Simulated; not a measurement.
# Rh2F6, r2SCAN: a self-consistent calculation at fixed positions

Program: an electronic-structure code (development build), plane waves with its own PAW datasets. The cell is a known structure type with other elements put in, at an estimated volume. It was generated, and needn't be a real material.

## Input

Lengths are in Å, energies in eV and positions fractional. Keys for the starting density, mixing and convergence are left out.

```yaml
crystal:
  lattice:
    - [0.0, -2.790777, 4.112857]
    - [2.261495, -1.635245, -4.112857]
    - [3.200377, 1.635245, 4.112857]
  atoms:
    - { symbol: Rh, position: [0.0, 0.0, 0.0] }
    - { symbol: Rh, position: [0.5, 0.5, 0.5] }
    - { symbol: F, position: [0.417, 0.917, 0.75] }
    - { symbol: F, position: [0.083, 0.25, 0.75] }
    - { symbol: F, position: [0.75, 0.583, 0.75] }
    - { symbol: F, position: [0.583, 0.083, 0.25] }
    - { symbol: F, position: [0.917, 0.75, 0.25] }
    - { symbol: F, position: [0.25, 0.417, 0.25] }
kpoints:
  mp_grid: { grid: [5, 5, 4], shift: [0.5, 0.5, 0.5] }
magnetization:
  spin_polarized: false
scf:
  occupations: { method: fermi_dirac }
  lower_state_search: "off"
hamiltonian:
  pseudopotentials: { kind: paw }
  xc: r2scan
basis:
  ecutwfc: 500
```

## Result

- Free energy: -17685.9913 eV per cell, -2210.7489 eV per atom (its zero depends on the PAW datasets)
- Energy extrapolated to zero smearing: -17685.9905 eV per cell
- Valence electrons: 76
- k-points at the start of the run: 30
- Spin: not polarised

Electrons near each atom are the smooth valence density's integral over a sphere (radii in Å: Rh 1.40, F 0.96). The spheres may overlap, only waves up to 11 Å⁻¹ are summed, and the values aren't ionic charges.

| Atom | Electrons |
|---|---|
| Rh 1 | 16.24 |
| Rh 2 | 16.24 |
| F 3 | 6.70 |
| F 4 | 6.70 |
| F 5 | 6.70 |
| F 6 | 6.70 |
| F 7 | 6.70 |
| F 8 | 6.70 |

Long-wave Fourier components of the smooth valence density, as its integral over the cell times exp(-iG·r), in electrons:

| h k l | d, Å | Re | Im |
|---|---|---|---|
| 0 1 -1 | 3.663 | 23.8 | 0.00 |
| 1 0 1 | 3.663 | 23.8 | 0.00 |
| 1 -1 0 | 3.663 | 23.8 | 0.00 |
| 0 1 1 | 2.709 | 19.2 | 0.00 |
| 1 0 -1 | 2.709 | 19.2 | 0.00 |
| 1 -1 2 | 2.709 | 19.2 | 0.00 |
| 1 1 0 | 2.485 | 3.24 | 0.00 |
| 1 -2 1 | 2.485 | 3.24 | 0.00 |
| 2 -1 1 | 2.485 | 3.24 | 0.00 |
| 0 0 2 | 2.324 | -11.0 | 0.00 |
| 1 1 1 | 2.192 | 22.6 | 0.00 |
| 1 -2 0 | 2.192 | -22.6 | 0.00 |
| 2 -1 2 | 2.192 | -22.6 | 0.00 |
| 1 1 -1 | 2.192 | -22.6 | 0.00 |

This state isn't known to be the ground state.
